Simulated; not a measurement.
# Cu2Bi2Ba2, HSE06: a self-consistent calculation at fixed positions

Program: an electronic-structure code (development build), plane waves with its own PAW datasets. The cell is strained, with displaced atoms. It was generated, and needn't be a real material.

## Input

Lengths are in Å, energies in eV and positions fractional. Keys for the starting density, mixing and convergence are left out.

```yaml
crystal:
  lattice:
    - [4.809231, 0.045302, -0.061106]
    - [-2.365383, 4.159266, 0.083309]
    - [-0.12203, 0.121655, 9.546694]
  atoms:
    - { symbol: Cu, position: [0.333308, 0.662105, 0.750916], spin: 1.0 }
    - { symbol: Cu, position: [0.680706, 0.342112, 0.247385], spin: 1.0 }
    - { symbol: Bi, position: [0.331372, 0.66242, 0.247753] }
    - { symbol: Bi, position: [0.668106, 0.330587, 0.755503] }
    - { symbol: Ba, position: [0.02117, 0.006982, 0.002413] }
    - { symbol: Ba, position: [0.025887, 0.018624, 0.496458] }
kpoints:
  mp_grid: { grid: [3, 3, 1], shift: [0, 0, 0] }
magnetization:
  spin_polarized: true
scf:
  occupations: { method: fermi_dirac }
hamiltonian:
  pseudopotentials: { kind: paw }
  xc: hse06
basis:
  ecutwfc: 420
```

## Result

The hybrid ran on the mesh above. Its free energy and density were then corrected to a 4×4×2 mesh, by adding the change that a PBE run showed between the two meshes.

- Free energy: -49961.8722 eV per cell, -8326.9787 eV per atom (its zero depends on the PAW datasets)
- Valence electrons: 88
- k-points at the start of the run: 5
- Spin: collinear, with every site's spin moment under 0.01 μB

Electrons near each atom are the smooth valence density's integral over a sphere (radii in Å: Cu 1.40, Bi 1.40, Ba 1.40). The spheres may overlap, only waves up to 11 Å⁻¹ are summed, and the values aren't ionic charges.

| Atom | Electrons |
|---|---|
| Cu 1 | 18.33 |
| Cu 2 | 18.34 |
| Bi 3 | 12.98 |
| Bi 4 | 12.96 |
| Ba 5 | 7.37 |
| Ba 6 | 7.34 |

Long-wave Fourier components of the smooth valence density, as the integral over the cell of the density times exp(-iG·r), in electrons:

| h k l | d, Å | Re | Im |
|---|---|---|---|
| 0 0 1 | 9.542 | 1.10 | -0.32 |
| 0 0 2 | 4.771 | -44.6 | 0.19 |
| 1 0 0 | 4.203 | -14.9 | -0.97 |
| 0 1 0 | 4.180 | -17.5 | -0.88 |
| 1 -1 0 | 4.133 | -16.4 | 0.00 |
| 0 1 1 | 3.866 | -10.2 | 0.59 |
| 1 0 -1 | 3.860 | -11.3 | 1.95 |
| 1 -1 -1 | 3.842 | 10.0 | -0.85 |
| 1 0 1 | 3.833 | 10.6 | -0.98 |
| 0 1 -1 | 3.793 | 9.51 | -0.53 |
| 1 -1 1 | 3.745 | -11.1 | -0.19 |
| 0 1 2 | 3.185 | 32.2 | -0.58 |
| 0 0 3 | 3.181 | -2.20 | -0.41 |
| 1 -1 -2 | 3.179 | 30.9 | -1.21 |

This state isn't known to be the ground state.
